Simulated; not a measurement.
# Tb3Ag3Sn3, PBE: a self-consistent calculation at fixed positions

Program: an electronic-structure code (development build), plane waves with its own PAW datasets. The cell is a known structure type with other elements put in, at an estimated volume. It was generated, and needn't be a real material.

## Input

Lengths are in Å, energies in eV and positions fractional. Keys for the starting density, mixing and convergence are left out.

```yaml
crystal:
  lattice:
    - [3.73684657, 6.47240557, 0.0]
    - [-3.73684657, 6.47240557, 0.0]
    - [0.0, 0.0, 4.57898198]
  atoms:
    - { symbol: Tb, position: [0.5618, 0.4382, 0.5] }
    - { symbol: Tb, position: [0.4382, 0.0, 0.5] }
    - { symbol: Tb, position: [0.0, 0.5618, 0.5] }
    - { symbol: Ag, position: [0.2434, 0.7566, 0.0] }
    - { symbol: Ag, position: [0.7566, 0.0, 0.0] }
    - { symbol: Ag, position: [0.0, 0.2434, 0.0] }
    - { symbol: Sn, position: [0.6667, 0.6666, 0.0] }
    - { symbol: Sn, position: [0.3333, 0.3334, 0.0] }
    - { symbol: Sn, position: [0.0, 0.0, 0.5] }
kpoints:
  mp_grid: { grid: [3, 3, 4], shift: [0.0, 0.0, 0.5] }
magnetization:
  spin_polarized: true
scf:
  occupations: { method: gaussian, width: 0.0894 }
hamiltonian:
  pseudopotentials: { kind: paw }
  xc: pbe
basis:
  ecutwfc: 420
```

## Result

- Free energy: -70680.5717 eV per cell, -7853.3969 eV per atom (its zero depends on the PAW datasets)
- Energy extrapolated to zero smearing: -70680.5584 eV per cell
- Valence electrons: 156
- k-points at the start of the run: 8
- Spin: collinear
- Total spin moment of the cell: about 17.7 μB

Electrons near each atom are the smooth valence density's integral over a sphere (radii in Å: Tb 1.40, Ag 1.40, Sn 1.40). The spheres may overlap, only waves up to 11 Å⁻¹ are summed, and the values aren't ionic charges. The spin moments are the program's own, from other spheres that don't overlap.

| Atom | Electrons | Spin moment, μB |
|---|---|---|
| Tb 1 | 16.69 | 5.83 |
| Tb 2 | 16.70 | 5.83 |
| Tb 3 | 16.69 | 5.83 |
| Ag 4 | 18.06 | -0.01 |
| Ag 5 | 18.06 | -0.01 |
| Ag 6 | 18.06 | -0.01 |
| Sn 7 | 12.44 | -0.02 |
| Sn 8 | 12.44 | -0.02 |
| Sn 9 | 12.30 | -0.02 |

Long-wave Fourier components of the smooth valence density, as the integral over the cell of the density times exp(-iG·r), in electrons:

| h k l | d, Å | Re | Im |
|---|---|---|---|
| 0 1 0 | 6.472 | 4.51 | 0.00 |
| 1 0 0 | 6.472 | 4.52 | 0.00 |
| 1 1 0 | 6.472 | 4.52 | 0.00 |
| 0 0 1 | 4.579 | 13.8 | 0.00 |
| 0 1 1 | 3.738 | 7.66 | 0.00 |
| 0 1 -1 | 3.738 | 7.66 | 0.00 |
| 1 0 1 | 3.738 | 7.67 | 0.00 |
| 1 0 -1 | 3.738 | 7.67 | 0.00 |
| 1 1 1 | 3.738 | 7.67 | 0.00 |
| 1 1 -1 | 3.738 | 7.67 | 0.00 |
| 1 -1 0 | 3.737 | 0.70 | 8.26 |
| 1 2 0 | 3.737 | 0.70 | 8.26 |
| 2 1 0 | 3.737 | 0.70 | -8.26 |
| 0 2 0 | 3.236 | 16.2 | 0.00 |

This state isn't known to be the ground state. An open f shell has many self-consistent states, and a run often ends in a higher one.
